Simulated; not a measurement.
# Ti5Se8Tl, PBE +U: a self-consistent calculation at fixed positions

Program: an electronic-structure code (development build), plane waves with its own PAW datasets. The cell is a slab in vacuum. It was generated, and needn't be a real material.

## Input

Lengths are in Å, energies in eV and positions fractional. Keys for the starting density, mixing and convergence are left out.

```yaml
crystal:
  lattice:
    - [9.39561, 0.0, 0.0]
    - [2.034423, 8.832848, 0.0]
    - [0.0, 0.0, 15.359072]
  atoms:
    - { symbol: Ti, position: [0.232589, 0.51653, 0.173227], spin: 1.0 }
    - { symbol: Ti, position: [0.664085, 0.495893, 0.098052], spin: 1.0 }
    - { symbol: Ti, position: [0.55598, 0.839106, 0.088282], spin: 1.0 }
    - { symbol: Ti, position: [0.359804, 0.157481, 0.186757], spin: 1.0 }
    - { symbol: Se, position: [0.299645, 0.998415, 0.066865] }
    - { symbol: Se, position: [0.630388, 0.005566, 0.204383] }
    - { symbol: Se, position: [0.808102, 0.678582, 0.132645] }
    - { symbol: Se, position: [0.08898, 0.322134, 0.155471] }
    - { symbol: Ti, position: [0.978864, 0.498305, 0.035317], spin: 1.0 }
    - { symbol: Se, position: [0.44692, 0.669815, 0.205547] }
    - { symbol: Se, position: [0.443412, 0.34274, 0.078354] }
    - { symbol: Se, position: [0.147077, 0.693731, 0.044605] }
    - { symbol: Se, position: [0.822242, 0.318008, 0.008028] }
    - { symbol: Tl, position: [0.936644, 0.013981, 0.137242] }
kpoints:
  mp_grid: { grid: [2, 2, 1], shift: [0.0, 0.5, 0.0] }
magnetization:
  spin_polarized: true
scf:
  occupations: { method: fermi_dirac }
hamiltonian:
  pseudopotentials: { kind: paw }
  xc: pbe
  hubbard:
    sites: [{ species: Ti, l: d, u_eff: 6.96 }]
    projectors: all-electron-ortho-atomic
basis:
  ecutwfc: 420
```

## Result

- Free energy: -67680.0544 eV per cell, -4834.2896 eV per atom (its zero depends on the PAW datasets)
- Energy extrapolated to zero smearing: -67679.9728 eV per cell
- Valence electrons: 201
- k-points at the start of the run: 2
- Spin: collinear

Electrons near each atom are the smooth valence density's integral over a sphere (radii in Å: Ti 1.40, Se 1.40, Tl 1.40). The spheres may overlap, only waves up to 11 Å⁻¹ are summed, and the values aren't ionic charges. The spin moments are the program's own, from other spheres that don't overlap.

| Atom | Electrons | Spin moment, μB |
|---|---|---|
| Ti 1 | 10.64 | 1.26 |
| Ti 2 | 10.70 | 1.08 |
| Ti 3 | 10.75 | 1.50 |
| Ti 4 | 10.71 | 1.45 |
| Se 5 | 15.00 | -0.39 |
| Se 6 | 15.03 | -0.26 |
| Se 7 | 15.23 | -0.15 |
| Se 8 | 15.20 | -0.14 |
| Ti 9 | 10.76 | 1.19 |
| Se 10 | 14.97 | -0.31 |
| Se 11 | 15.00 | -0.33 |
| Se 12 | 14.98 | -0.27 |
| Se 13 | 15.17 | -0.14 |
| Tl 14 | 11.11 | -0.02 |

Long-wave Fourier components of the smooth valence density, as the integral over the cell of the density times exp(-iG·r), in electrons:

| h k l | d, Å | Re | Im |
|---|---|---|---|
| 0 0 1 | 15.359 | 136 | -120 |
| 1 0 0 | 9.156 | -9.70 | -6.10 |
| 0 1 0 | 8.833 | -19.4 | 0.48 |
| 1 0 1 | 7.864 | -2.59 | 15.8 |
| 1 0 -1 | 7.864 | 12.0 | -20.6 |
| 0 0 2 | 7.679 | 16.2 | -131 |
| 0 1 1 | 7.657 | -15.2 | 0.90 |
| 0 1 -1 | 7.657 | -25.2 | -5.64 |
| 1 1 0 | 7.218 | -22.6 | -8.39 |
| 1 1 1 | 6.532 | -8.55 | 11.7 |
| 1 1 -1 | 6.532 | -11.8 | -33.4 |
| 1 0 2 | 5.884 | 15.8 | 12.2 |
| 1 0 -2 | 5.884 | 31.2 | -4.57 |
| 0 1 2 | 5.795 | -13.4 | 4.07 |

This state isn't known to be the ground state.
